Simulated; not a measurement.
# Co4W, r2SCAN: a self-consistent calculation at fixed positions

Program: an electronic-structure code (development build), plane waves with its own PAW datasets. The cell is a known structure type with other elements put in, then strained and with its atoms displaced. It was generated, and needn't be a real material.

## Input

Lengths are in Å, energies in eV and positions fractional. Keys for the starting density, mixing and convergence are left out.

```yaml
crystal:
  lattice:
    - [0.003995, -0.026617, 3.589382]
    - [2.895506, -2.909476, 1.819375]
    - [2.888344, 2.906309, -1.812933]
  atoms:
    - { symbol: Co, position: [0.400822, 0.800255, 0.593725] }
    - { symbol: Co, position: [0.153691, 0.402415, 0.790593] }
    - { symbol: Co, position: [0.605431, 0.195243, 0.40227] }
    - { symbol: Co, position: [0.822333, 0.592393, 0.215804] }
    - { symbol: W, position: [0.023662, 0.999427, 0.995164] }
kpoints:
  mp_grid: { grid: [6, 5, 5], shift: [0.0, 0.5, 0.5] }
magnetization:
  spin_polarized: false
scf:
  occupations: { method: fermi_dirac, width: 0.0226 }
  lower_state_search: "off"
hamiltonian:
  pseudopotentials: { kind: paw }
  xc: r2scan
basis:
  ecutwfc: 500
```

## Result

- Free energy: -30921.4594 eV per cell, -6184.2919 eV per atom (its zero depends on the PAW datasets)
- Energy extrapolated to zero smearing: -30921.4512 eV per cell
- Valence electrons: 82
- k-points at the start of the run: 76
- Spin: not polarised

Electrons near each atom are the smooth valence density's integral over a sphere (radii in Å: Co 1.39, W 1.40). The spheres may overlap, only waves up to 11 Å⁻¹ are summed, and the values aren't ionic charges.

| Atom | Electrons |
|---|---|
| Co 1 | 17.06 |
| Co 2 | 17.08 |
| Co 3 | 17.08 |
| Co 4 | 17.02 |
| W 5 | 12.65 |

Long-wave Fourier components of the smooth valence density, as its integral over the cell times exp(-iG·r), in electrons:

| h k l | d, Å | Re | Im |
|---|---|---|---|
| 0 1 0 | 4.094 | -4.73 | -0.22 |
| 0 0 1 | 4.089 | -7.28 | -0.14 |
| 1 1 -1 | 3.071 | -7.60 | -0.37 |
| 1 1 0 | 3.053 | -7.70 | -3.25 |
| 1 0 -1 | 3.047 | -2.80 | -3.36 |
| 1 0 0 | 3.030 | -0.20 | 0.27 |
| 0 1 -1 | 2.894 | -4.71 | -0.85 |
| 0 1 1 | 2.892 | -4.16 | -0.33 |
| 1 2 -1 | 2.114 | -4.97 | 0.29 |
| 1 1 -2 | 2.111 | 43.8 | 1.15 |
| 1 2 0 | 2.108 | 43.7 | 1.70 |
| 1 0 -2 | 2.103 | -7.10 | -3.08 |
| 1 1 1 | 2.094 | -2.59 | -1.36 |
| 1 -1 -1 | 2.091 | 43.4 | -0.14 |

This state isn't known to be the ground state.
